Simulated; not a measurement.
# BaSnAg2S4, r2SCAN: a self-consistent calculation at fixed positions

Program: an electronic-structure code (development build), plane waves with its own PAW datasets. The cell is strained, with displaced atoms. It was generated, and needn't be a real material.

## Input

Lengths are in Å, energies in eV and positions fractional. Keys for the starting density, mixing and convergence are left out.

```yaml
crystal:
  lattice:
    - [-3.650981, 4.286379, 3.406471]
    - [3.595636, -4.253355, 3.309811]
    - [3.521179, 4.139384, -3.36736]
  atoms:
    - { symbol: Ba, position: [0.026483, 0.030187, 0.030945] }
    - { symbol: Sn, position: [0.473146, 0.972324, 0.50718] }
    - { symbol: Ag, position: [0.206297, 0.480115, 0.695374] }
    - { symbol: Ag, position: [0.800779, 0.497498, 0.298081] }
    - { symbol: S, position: [0.528139, 0.37716, 0.515417] }
    - { symbol: S, position: [0.868102, 0.015893, 0.471678] }
    - { symbol: S, position: [0.493079, 0.027096, 0.878432] }
    - { symbol: S, position: [0.127513, 0.609728, 0.154082] }
kpoints:
  mp_grid: { grid: [4, 4, 4], shift: [0.5, 0.0, 0.5] }
magnetization:
  spin_polarized: false
scf:
  occupations: { method: fermi_dirac }
  lower_state_search: "off"
hamiltonian:
  pseudopotentials: { kind: paw }
  xc: r2scan
basis:
  ecutwfc: 500
```

## Result

- Free energy: -30840.8956 eV per cell, -3855.1120 eV per atom (its zero depends on the PAW datasets)
- Energy extrapolated to zero smearing: -30840.8956 eV per cell
- Valence electrons: 86
- k-points at the start of the run: 32
- Spin: not polarised

Electrons near each atom are the smooth valence density's integral over a sphere (radii in Å: Ba 1.40, Sn 1.40, Ag 1.40, S 1.32). The spheres may overlap, only waves up to 11 Å⁻¹ are summed, and the values aren't ionic charges.

| Atom | Electrons |
|---|---|
| Ba 1 | 7.31 |
| Sn 2 | 12.53 |
| Ag 3 | 18.04 |
| Ag 4 | 18.11 |
| S 5 | 5.39 |
| S 6 | 5.39 |
| S 7 | 5.48 |
| S 8 | 5.53 |

Long-wave Fourier components of the smooth valence density, as the integral over the cell of the density times exp(-iG·r), in electrons:

| h k l | d, Å | Re | Im |
|---|---|---|---|
| 1 -1 0 | 5.520 | -16.3 | 0.42 |
| 0 0 1 | 5.353 | -18.5 | -2.01 |
| 1 0 0 | 5.274 | 2.22 | -2.46 |
| 0 1 -1 | 5.227 | 1.15 | -2.11 |
| 1 0 -1 | 4.923 | -13.3 | 4.50 |
| 0 1 0 | 4.844 | -12.9 | -3.05 |
| 1 -1 1 | 4.211 | -18.1 | 0.52 |
| 1 -1 -1 | 3.557 | 31.5 | -2.37 |
| 1 1 -1 | 3.358 | 29.6 | 3.75 |
| 2 -1 0 | 3.246 | 34.2 | 7.15 |
| 1 -2 1 | 3.202 | 34.7 | -14.6 |
| 0 1 -2 | 3.156 | 33.1 | -5.74 |
| 1 0 1 | 3.155 | 31.7 | -8.51 |
| 2 -1 -1 | 2.994 | 1.94 | -8.64 |

This state isn't known to be the ground state.
